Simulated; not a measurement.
# Br5TeK2, PBE: a self-consistent calculation at fixed positions

Program: an electronic-structure code (development build), plane waves with its own PAW datasets. The cell is a crystal's, with a point defect. It was generated, and needn't be a real material.

## Input

Lengths are in Å, energies in eV and positions fractional. Keys for the starting density, mixing and convergence are left out.

```yaml
crystal:
  lattice:
    - [-0.103183, 5.503409, 5.465044]
    - [5.482835, -0.074923, 5.436784]
    - [5.461273, 5.453586, -0.05336]
  atoms:
    - { symbol: Br, position: [0.762519, 0.220586, 0.257968] }
    - { symbol: Br, position: [0.246175, 0.71451, 0.260031] }
    - { symbol: Br, position: [0.765601, 0.228805, 0.742478] }
    - { symbol: Br, position: [0.244336, 0.26041, 0.767605] }
    - { symbol: Br, position: [0.741983, 0.745944, 0.26775] }
    - { symbol: Te, position: [0.030612, 0.99448, 0.994219] }
    - { symbol: K, position: [0.296917, 0.247257, 0.24308] }
    - { symbol: K, position: [0.746273, 0.752916, 0.745613] }
kpoints:
  mp_grid: { grid: [3, 3, 3], shift: [0.0, 0.5, 0.5] }
magnetization:
  spin_polarized: false
scf:
  occupations: { method: fermi_dirac }
  lower_state_search: "off"
hamiltonian:
  pseudopotentials: { kind: paw }
  xc: pbe
basis:
  ecutwfc: 420
```

## Result

- Free energy: -23978.7785 eV per cell, -2997.3473 eV per atom (its zero depends on the PAW datasets)
- Energy extrapolated to zero smearing: -23978.7178 eV per cell
- Valence electrons: 69
- k-points at the start of the run: 14
- Spin: not polarised

Electrons near each atom are the smooth valence density's integral over a sphere (radii in Å: Br 1.40, Te 1.40, K 1.40). The spheres may overlap, only waves up to 11 Å⁻¹ are summed, and the values aren't ionic charges.

| Atom | Electrons |
|---|---|
| Br 1 | 6.03 |
| Br 2 | 6.04 |
| Br 3 | 6.01 |
| Br 4 | 6.04 |
| Br 5 | 6.01 |
| Te 6 | 13.85 |
| K 7 | 7.77 |
| K 8 | 7.76 |

Long-wave Fourier components of the smooth valence density, as its integral over the cell times exp(-iG·r), in electrons:

| h k l | d, Å | Re | Im |
|---|---|---|---|
| 1 0 0 | 6.426 | 12.2 | 3.71 |
| 0 1 0 | 6.383 | 14.0 | -5.33 |
| 0 0 1 | 6.350 | 12.9 | -5.43 |
| 1 1 1 | 6.268 | 15.9 | -7.38 |
| 0 1 1 | 5.522 | 15.1 | 0.17 |
| 1 0 1 | 5.515 | 4.31 | -1.57 |
| 1 1 0 | 5.477 | 4.19 | 1.72 |
| 1 -1 0 | 3.947 | 18.9 | -0.72 |
| 1 0 -1 | 3.918 | 18.4 | -6.08 |
| 0 1 -1 | 3.896 | 10.8 | -1.84 |
| 2 1 1 | 3.877 | 9.50 | -6.69 |
| 1 2 1 | 3.860 | 18.5 | 0.24 |
| 1 1 2 | 3.859 | 18.6 | -4.39 |
| 1 -1 -1 | 3.360 | 11.7 | -6.49 |

This state isn't known to be the ground state.
